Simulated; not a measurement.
# NaP7, r2SCAN: a self-consistent calculation at fixed positions

Program: an electronic-structure code (development build), plane waves with its own PAW datasets. The cell is a known structure type with other elements put in, then strained and with its atoms displaced. It was generated, and needn't be a real material.

## Input

Lengths are in Å, energies in eV and positions fractional. Keys for the starting density, mixing and convergence are left out.

```yaml
crystal:
  lattice:
    - [-0.040108, 4.160711, 4.181748]
    - [4.084866, 0.013564, 4.128076]
    - [4.129662, 4.151835, -0.031233]
  atoms:
    - { symbol: Na, position: [0.470534, 0.491713, 0.493664] }
    - { symbol: P, position: [0.812253, 0.208171, 0.186794] }
    - { symbol: P, position: [0.214935, 0.796224, 0.185817] }
    - { symbol: P, position: [0.200789, 0.775347, 0.7919] }
    - { symbol: P, position: [0.786354, 0.211617, 0.800661] }
    - { symbol: P, position: [0.207082, 0.219128, 0.775282] }
    - { symbol: P, position: [0.80094, 0.794312, 0.207777] }
    - { symbol: P, position: [0.012622, 0.993177, 0.983632] }
kpoints:
  mp_grid: { grid: [4, 4, 4], shift: [0.5, 0.0, 0.0] }
magnetization:
  spin_polarized: false
scf:
  occupations: { method: gaussian, width: 0.2915 }
  lower_state_search: "off"
hamiltonian:
  pseudopotentials: { kind: paw }
  xc: r2scan
basis:
  ecutwfc: 500
```

## Result

- Free energy: -6773.0489 eV per cell, -846.6311 eV per atom (its zero depends on the PAW datasets)
- Energy extrapolated to zero smearing: -6772.9454 eV per cell
- Valence electrons: 44
- k-points at the start of the run: 32
- Spin: not polarised

Electrons near each atom are the smooth valence density's integral over a sphere (radii in Å: Na 1.40, P 1.39). The spheres may overlap, only waves up to 11 Å⁻¹ are summed, and the values aren't ionic charges.

| Atom | Electrons |
|---|---|
| Na 1 | 9.05 |
| P 2 | 5.48 |
| P 3 | 5.52 |
| P 4 | 5.40 |
| P 5 | 5.41 |
| P 6 | 5.35 |
| P 7 | 5.41 |
| P 8 | 10.19 |

Long-wave Fourier components of the smooth valence density, as its integral over the cell times exp(-iG·r), in electrons:

| h k l | d, Å | Re | Im |
|---|---|---|---|
| 1 0 0 | 4.830 | 1.56 | -1.90 |
| 0 0 1 | 4.817 | 1.62 | 0.39 |
| 1 1 1 | 4.768 | 1.41 | -1.80 |
| 0 1 0 | 4.748 | 0.34 | -0.28 |
| 1 1 0 | 4.170 | 17.0 | 1.89 |
| 1 0 1 | 4.149 | 17.1 | 1.87 |
| 0 1 1 | 4.127 | 17.1 | 0.72 |
| 1 0 -1 | 2.964 | 6.38 | 0.95 |
| 2 1 1 | 2.949 | 5.72 | 3.14 |
| 0 1 -1 | 2.933 | 6.29 | 0.40 |
| 1 1 2 | 2.928 | 6.20 | 1.98 |
| 1 -1 0 | 2.924 | 6.17 | 0.86 |
| 1 2 1 | 2.904 | 5.73 | 2.10 |
| 2 1 0 | 2.529 | -4.24 | -2.55 |

This state isn't known to be the ground state.
